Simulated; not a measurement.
# Pd2Th4, r2SCAN: a self-consistent calculation at fixed positions

Program: an electronic-structure code (development build), plane waves with its own PAW datasets. The cell matches entry 2310191 of the Crystallography Open Database, at 0.988 times its volume per atom.

## Input

Lengths are in Å, energies in eV and positions fractional. Keys for the starting density, mixing and convergence are left out.

```yaml
crystal:
  lattice:
    - [0.0, 0.0, 5.906403]
    - [3.650416, -3.650416, 2.953201]
    - [3.650416, 3.650416, -2.953201]
  atoms:
    - { symbol: Pd, position: [0.25, 0.0, 0.0] }
    - { symbol: Pd, position: [0.75, 0.0, 0.0] }
    - { symbol: Th, position: [0.66, 0.5, 0.82] }
    - { symbol: Th, position: [0.16, 0.18, 0.5] }
    - { symbol: Th, position: [0.34, 0.5, 0.18] }
    - { symbol: Th, position: [0.84, 0.82, 0.5] }
kpoints:
  mp_grid: { grid: [4, 4, 4], shift: [0.0, 0.5, 0.5] }
magnetization:
  spin_polarized: false
scf:
  occupations: { method: fermi_dirac }
  lower_state_search: "off"
hamiltonian:
  pseudopotentials: { kind: paw }
  xc: r2scan
basis:
  ecutwfc: 500
```

## Result

- Free energy: -66952.8602 eV per cell, -11158.8100 eV per atom (its zero depends on the PAW datasets)
- Energy extrapolated to zero smearing: -66952.7555 eV per cell
- Valence electrons: 84
- k-points at the start of the run: 11
- Spin: not polarised

Electrons near each atom are the smooth valence density's integral over a sphere (radii in Å: Pd 1.40, Th 1.40). The spheres may overlap, only waves up to 11 Å⁻¹ are summed, and the values aren't ionic charges.

| Atom | Electrons |
|---|---|
| Pd 1 | 17.44 |
| Pd 2 | 17.44 |
| Th 3 | 8.59 |
| Th 4 | 8.59 |
| Th 5 | 8.59 |
| Th 6 | 8.59 |

Long-wave Fourier components of the smooth valence density, as its integral over the cell times exp(-iG·r), in electrons:

| h k l | d, Å | Re | Im |
|---|---|---|---|
| 0 0 1 | 5.162 | 21.7 | 0.00 |
| 0 1 0 | 5.162 | 21.7 | 0.00 |
| 0 1 -1 | 3.650 | 17.7 | 0.00 |
| 0 1 1 | 3.650 | 17.7 | 0.00 |
| 2 1 -1 | 2.953 | -8.66 | 0.00 |
| 1 0 1 | 2.857 | -10.2 | 0.00 |
| 1 1 1 | 2.857 | 10.2 | 0.00 |
| 1 0 -2 | 2.857 | 10.2 | 0.00 |
| 1 1 -2 | 2.857 | -10.2 | 0.00 |
| 1 2 0 | 2.857 | -10.2 | 0.00 |
| 1 2 -1 | 2.857 | 10.2 | 0.00 |
| 1 -1 0 | 2.857 | 10.2 | 0.00 |
| 1 -1 -1 | 2.857 | -10.2 | 0.00 |
| 0 0 2 | 2.581 | 22.3 | 0.00 |

This state isn't known to be the ground state.
